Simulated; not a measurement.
# RhZr, PBE: a self-consistent calculation at fixed positions

Program: an electronic-structure code (development build), plane waves with its own PAW datasets. The cell is a known structure type with other elements put in, at an estimated volume. It was generated, and needn't be a real material.

## Input

Lengths are in Å, energies in eV and positions fractional. Keys for the starting density, mixing and convergence are left out.

```yaml
crystal:
  lattice:
    - [3.27579, 0.0, 0.0]
    - [0.0, 3.27579, 0.0]
    - [0.0, 0.0, 3.27579]
  atoms:
    - { symbol: Rh, position: [0.0, 0.0, 0.0] }
    - { symbol: Zr, position: [0.5, 0.5, 0.5] }
kpoints:
  mp_grid: { grid: [6, 6, 6], shift: [0.5, 0.5, 0.5] }
magnetization:
  spin_polarized: false
scf:
  occupations: { method: fermi_dirac, width: 0.0991 }
  lower_state_search: "off"
hamiltonian:
  pseudopotentials: { kind: paw }
  xc: pbe
basis:
  ecutwfc: 420
```

## Result

- Free energy: -10588.2503 eV per cell, -5294.1252 eV per atom (its zero depends on the PAW datasets)
- Energy extrapolated to zero smearing: -10588.2065 eV per cell
- Valence electrons: 29
- k-points at the start of the run: 10
- Spin: not polarised

Electrons near each atom are the smooth valence density's integral over a sphere (radii in Å: Rh 1.40, Zr 1.40). The spheres may overlap, only waves up to 11 Å⁻¹ are summed, and the values aren't ionic charges.

| Atom | Electrons |
|---|---|
| Rh 1 | 16.36 |
| Zr 2 | 10.12 |

Long-wave Fourier components of the smooth valence density, as its integral over the cell times exp(-iG·r), in electrons:

| h k l | d, Å | Re | Im |
|---|---|---|---|
| 0 0 1 | 3.276 | 5.00 | 0.00 |
| 0 1 0 | 3.276 | 5.00 | 0.00 |
| 1 0 0 | 3.276 | 5.00 | 0.00 |
| 0 1 1 | 2.316 | 12.3 | 0.00 |
| 0 1 -1 | 2.316 | 12.3 | 0.00 |
| 1 0 1 | 2.316 | 12.3 | 0.00 |
| 1 0 -1 | 2.316 | 12.3 | 0.00 |
| 1 1 0 | 2.316 | 12.3 | 0.00 |
| 1 -1 0 | 2.316 | 12.3 | 0.00 |
| 1 1 1 | 1.891 | 3.19 | 0.00 |
| 1 1 -1 | 1.891 | 3.19 | 0.00 |
| 1 -1 1 | 1.891 | 3.19 | 0.00 |
| 1 -1 -1 | 1.891 | 3.19 | 0.00 |
| 0 0 2 | 1.638 | 6.53 | 0.00 |

This state isn't known to be the ground state.
